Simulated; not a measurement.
# Sm6S6, a composed functional: a self-consistent calculation at fixed positions

Program: an electronic-structure code (development build), plane waves with its own PAW datasets. The cell is a slab in vacuum. It was generated, and needn't be a real material.

## Input

Lengths are in Å, energies in eV and positions fractional. Keys for the starting density, mixing and convergence are left out.

```yaml
crystal:
  lattice:
    - [4.208848, 0.0, 0.0]
    - [2.104844, 3.646136, 0.0]
    - [0.0, 0.0, 35.45355927]
  atoms:
    - { symbol: Sm, position: [0.151744, 0.283259, 0.27471873] }
    - { symbol: Sm, position: [0.600135, 0.636868, 0.3734921] }
    - { symbol: Sm, position: [0.963556, 0.95493, 0.47039425] }
    - { symbol: Sm, position: [0.292434, 0.248821, 0.55756359] }
    - { symbol: Sm, position: [0.51028, 0.636311, 0.6690373] }
    - { symbol: Sm, position: [0.024747, 0.837943, 0.76024974] }
    - { symbol: S, position: [0.627335, 0.513969, 0.23975026] }
    - { symbol: S, position: [0.889912, 0.92904, 0.32405142] }
    - { symbol: S, position: [0.177094, 0.174742, 0.40906704] }
    - { symbol: S, position: [0.571657, 0.567454, 0.52113253] }
    - { symbol: S, position: [0.964683, 0.878061, 0.61580147] }
    - { symbol: S, position: [0.242972, 0.254887, 0.71977903] }
kpoints:
  mp_grid: { grid: [5, 5, 1], shift: [0.0, 0.0, 0.0] }
magnetization:
  spin_polarized: false
scf:
  occupations: { method: fermi_dirac }
  lower_state_search: "off"
hamiltonian:
  pseudopotentials: { kind: paw }
  xc: { exchange: rpw86, correlation: pbe }
efield:
  axis: 3
  dipole_correction: true
basis:
  ecutwfc: 420
```

## Result

- Free energy: -55328.2879 eV per cell, -4610.6907 eV per atom (its zero depends on the PAW datasets)
- Energy extrapolated to zero smearing: -55326.7597 eV per cell
- Valence electrons: 132
- k-points at the start of the run: 13
- Spin: not polarised

Electrons near each atom are the smooth valence density's integral over a sphere (radii in Å: Sm 1.40, S 1.32). The spheres may overlap, only waves up to 11 Å⁻¹ are summed, and the values aren't ionic charges.

| Atom | Electrons |
|---|---|
| Sm 1 | 13.83 |
| Sm 2 | 13.85 |
| Sm 3 | 13.71 |
| Sm 4 | 13.73 |
| Sm 5 | 13.66 |
| Sm 6 | 13.73 |
| S 7 | 5.47 |
| S 8 | 5.38 |
| S 9 | 5.57 |
| S 10 | 5.50 |
| S 11 | 5.30 |
| S 12 | 5.46 |

Long-wave Fourier components of the smooth valence density, as its integral over the cell times exp(-iG·r), in electrons:

| h k l | d, Å | Re | Im |
|---|---|---|---|
| 0 0 1 | 35.454 | -69.6 | 1.48 |
| 0 0 2 | 17.727 | -18.6 | 4.13 |
| 0 0 3 | 11.818 | 16.6 | -4.00 |
| 0 0 4 | 8.863 | 20.9 | -4.22 |
| 0 0 5 | 7.091 | -9.80 | 5.46 |
| 0 0 6 | 5.909 | -12.8 | -2.88 |
| 0 0 7 | 5.065 | -1.39 | 10.5 |
| 0 0 8 | 4.432 | 13.9 | -13.7 |
| 0 0 9 | 3.939 | 5.54 | -8.04 |
| 0 1 0 | 3.646 | 0.24 | 5.90 |
| 1 1 0 | 3.645 | 5.68 | -9.29 |
| 1 0 0 | 3.645 | 7.07 | -10.3 |
| 0 1 1 | 3.627 | -16.8 | 4.48 |
| 0 1 -1 | 3.627 | 11.1 | -6.40 |

This state isn't known to be the ground state.
